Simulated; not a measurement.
# Tl2Cl8Er2, PBE: a self-consistent calculation at fixed positions

Program: an electronic-structure code (development build), plane waves with its own PAW datasets. The cell is a known structure type with other elements put in, then strained and with its atoms displaced. It was generated, and needn't be a real material.

## Input

Lengths are in Å, energies in eV and positions fractional. Keys for the starting density, mixing and convergence are left out.

```yaml
crystal:
  lattice:
    - [0.004144, 6.650459, -0.001092]
    - [6.685863, 0.004144, 0.032856]
    - [3.30847, 3.328516, -7.433735]
  atoms:
    - { symbol: Tl, position: [0.381228, 0.122346, 0.755159] }
    - { symbol: Tl, position: [0.624578, 0.904123, 0.237988] }
    - { symbol: Cl, position: [0.707383, 0.363812, 0.586882] }
    - { symbol: Cl, position: [0.887358, 0.713874, 0.066219] }
    - { symbol: Cl, position: [0.201408, 0.031081, 0.607875] }
    - { symbol: Cl, position: [0.524307, 0.186559, 0.082764] }
    - { symbol: Cl, position: [0.284633, 0.629727, 0.42992] }
    - { symbol: Cl, position: [0.134477, 0.289559, 0.913612] }
    - { symbol: Cl, position: [0.78641, 0.948022, 0.428521] }
    - { symbol: Cl, position: [0.454401, 0.798432, 0.914994] }
    - { symbol: Er, position: [0.86845, 0.607496, 0.75783] }
    - { symbol: Er, position: [0.126112, 0.389451, 0.240374] }
kpoints:
  mp_grid: { grid: [3, 3, 3], shift: [0.0, 0.5, 0.5] }
magnetization:
  spin_polarized: false
scf:
  occupations: { method: fermi_dirac }
  lower_state_search: "off"
hamiltonian:
  pseudopotentials: { kind: paw }
  xc: pbe
basis:
  ecutwfc: 420
```

## Result

- Free energy: -55708.0332 eV per cell, -4642.3361 eV per atom (its zero depends on the PAW datasets)
- Energy extrapolated to zero smearing: -55707.4219 eV per cell
- Valence electrons: 126
- k-points at the start of the run: 14
- Spin: not polarised

Electrons near each atom are the smooth valence density's integral over a sphere (radii in Å: Tl 1.40, Cl 1.28, Er 1.40). The spheres may overlap, only waves up to 11 Å⁻¹ are summed, and the values aren't ionic charges.

| Atom | Electrons |
|---|---|
| Tl 1 | 11.75 |
| Tl 2 | 11.69 |
| Cl 3 | 6.31 |
| Cl 4 | 6.25 |
| Cl 5 | 6.31 |
| Cl 6 | 6.44 |
| Cl 7 | 6.25 |
| Cl 8 | 6.32 |
| Cl 9 | 6.27 |
| Cl 10 | 6.33 |
| Er 11 | 19.86 |
| Er 12 | 19.86 |

Long-wave Fourier components of the smooth valence density, as its integral over the cell times exp(-iG·r), in electrons:

| h k l | d, Å | Re | Im |
|---|---|---|---|
| 0 0 1 | 7.449 | 3.75 | 2.56 |
| 0 1 0 | 6.122 | -8.39 | -0.68 |
| 0 1 1 | 6.077 | -7.50 | -1.26 |
| 1 0 1 | 6.074 | -9.02 | -1.38 |
| 1 0 0 | 6.072 | 8.20 | -0.52 |
| 1 1 1 | 4.718 | 1.34 | 0.67 |
| 1 -1 0 | 4.712 | -5.91 | -0.69 |
| 0 1 -1 | 4.005 | 3.89 | 0.49 |
| 1 1 0 | 3.998 | -51.7 | 1.85 |
| 1 -1 1 | 3.995 | 51.5 | 1.13 |
| 1 0 2 | 3.980 | -5.99 | 0.72 |
| 1 0 -1 | 3.978 | 6.15 | -0.72 |
| 1 1 2 | 3.974 | 50.4 | 2.34 |
| 1 -1 -1 | 3.969 | -50.9 | -2.53 |

This state isn't known to be the ground state.
